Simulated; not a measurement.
# La3Rh, HSE06: a self-consistent calculation at fixed positions

Program: an electronic-structure code (development build), plane waves with its own PAW datasets. The cell is a known structure type with other elements put in, at an estimated volume. It was generated, and needn't be a real material.

## Input

Lengths are in Å, energies in eV and positions fractional. Keys for the starting density, mixing and convergence are left out.

```yaml
crystal:
  lattice:
    - [5.000578, 0.0, 0.0]
    - [0.0, 5.000578, 0.0]
    - [0.0, 0.0, 4.717527]
  atoms:
    - { symbol: La, position: [0.0, 0.5, 0.5] }
    - { symbol: La, position: [0.5, 0.0, 0.5] }
    - { symbol: Rh, position: [0.0, 0.0, 0.0], spin: 1.0 }
    - { symbol: La, position: [0.5, 0.5, 0.0] }
kpoints:
  mp_grid: { grid: [4, 4, 4], shift: [0, 0, 0] }
magnetization:
  spin_polarized: true
scf:
  occupations: { method: cold, width: 0.0813 }
hamiltonian:
  pseudopotentials: { kind: paw }
  xc: hse06
basis:
  ecutwfc: 420
```

## Result

- Free energy: -25168.3170 eV per cell, -6292.0793 eV per atom (its zero depends on the PAW datasets)
- Energy extrapolated to zero smearing: -25168.3180 eV per cell
- Valence electrons: 50
- k-points at the start of the run: 18
- Spin: collinear
- Total spin moment of the cell: about 0.4 μB

Electrons near each atom are the smooth valence density's integral over a sphere (radii in Å: La 1.40, Rh 1.40). The spheres may overlap, only waves up to 11 Å⁻¹ are summed, and the values aren't ionic charges. The spin moments are the program's own, from other spheres that don't overlap.

| Atom | Electrons | Spin moment, μB |
|---|---|---|
| La 1 | 8.26 | 0.06 |
| La 2 | 8.26 | 0.06 |
| Rh 3 | 16.02 | 0.03 |
| La 4 | 8.29 | 0.12 |

Long-wave Fourier components of the smooth valence density, as the integral over the cell of the density times exp(-iG·r), in electrons:

| h k l | d, Å | Re | Im |
|---|---|---|---|
| 0 1 0 | 5.001 | 7.06 | 0.00 |
| 1 0 0 | 5.001 | 7.06 | 0.00 |
| 0 0 1 | 4.718 | 7.10 | 0.00 |
| 1 1 0 | 3.536 | 7.20 | 0.00 |
| 1 -1 0 | 3.536 | 7.20 | 0.00 |
| 0 1 1 | 3.432 | 7.16 | 0.00 |
| 0 1 -1 | 3.432 | 7.16 | 0.00 |
| 1 0 1 | 3.432 | 7.16 | 0.00 |
| 1 0 -1 | 3.432 | 7.16 | 0.00 |
| 1 1 1 | 2.829 | 20.7 | 0.00 |
| 1 1 -1 | 2.829 | 20.7 | 0.00 |
| 1 -1 1 | 2.829 | 20.7 | 0.00 |
| 1 -1 -1 | 2.829 | 20.7 | 0.00 |
| 0 2 0 | 2.500 | 17.0 | 0.00 |

This state isn't known to be the ground state.
